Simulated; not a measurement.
# ScSi2, HSE06: a self-consistent calculation at fixed positions

Program: an electronic-structure code (development build), plane waves with its own PAW datasets. The cell matches entry 1538810 of the Crystallography Open Database, at 1.019 times its volume per atom.

## Input

Lengths are in Å, energies in eV and positions fractional. Keys for the starting density, mixing and convergence are left out.

```yaml
crystal:
  lattice:
    - [1.841786, 3.190063, 0.0]
    - [-1.841786, 3.190063, 0.0]
    - [0.0, 0.0, 3.894924]
  atoms:
    - { symbol: Sc, position: [0.0, 0.0, 0.0] }
    - { symbol: Si, position: [0.3333, 0.3334, 0.5] }
    - { symbol: Si, position: [0.6666, 0.6667, 0.5] }
kpoints:
  mp_grid: { grid: [4, 4, 3], shift: [0, 0, 0] }
magnetization:
  spin_polarized: false
scf:
  occupations: { method: fermi_dirac, width: 0.129 }
hamiltonian:
  pseudopotentials: { kind: paw }
  xc: hse06
basis:
  ecutwfc: 420
```

## Result

The hybrid ran on the mesh above. Its free energy and density were then corrected to a 6×6×5 mesh, by adding the change that a PBE run showed between the two meshes.

- Free energy: -3408.9851 eV per cell, -1136.3284 eV per atom (its zero depends on the PAW datasets)
- Valence electrons: 19
- k-points at the start of the run: 14
- Spin: not polarised

Electrons near each atom are the smooth valence density's integral over a sphere (radii in Å: Sc 1.40, Si 1.40). The spheres may overlap, only waves up to 11 Å⁻¹ are summed, and the values aren't ionic charges.

| Atom | Electrons |
|---|---|
| Sc 1 | 9.62 |
| Si 2 | 4.23 |
| Si 3 | 4.23 |

Long-wave Fourier components of the smooth valence density, as its integral over the cell times exp(-iG·r), in electrons:

| h k l | d, Å | Re | Im |
|---|---|---|---|
| 0 0 1 | 3.895 | 3.78 | 0.00 |
| 0 1 0 | 3.190 | 5.31 | 0.00 |
| 1 0 0 | 3.190 | 5.31 | 0.00 |
| 1 1 0 | 3.190 | 5.31 | 0.00 |
| 0 1 1 | 2.468 | 5.72 | 0.00 |
| 0 1 -1 | 2.468 | 5.72 | 0.00 |
| 1 0 1 | 2.468 | 5.72 | 0.00 |
| 1 0 -1 | 2.468 | 5.72 | 0.00 |
| 1 1 1 | 2.468 | 5.72 | 0.00 |
| 1 1 -1 | 2.468 | 5.72 | 0.00 |
| 0 0 2 | 1.948 | 3.92 | 0.00 |
| 1 -1 0 | 1.842 | 3.36 | 0.00 |
| 1 2 0 | 1.842 | 3.36 | 0.00 |
| 2 1 0 | 1.842 | 3.36 | 0.00 |

This state isn't known to be the ground state.
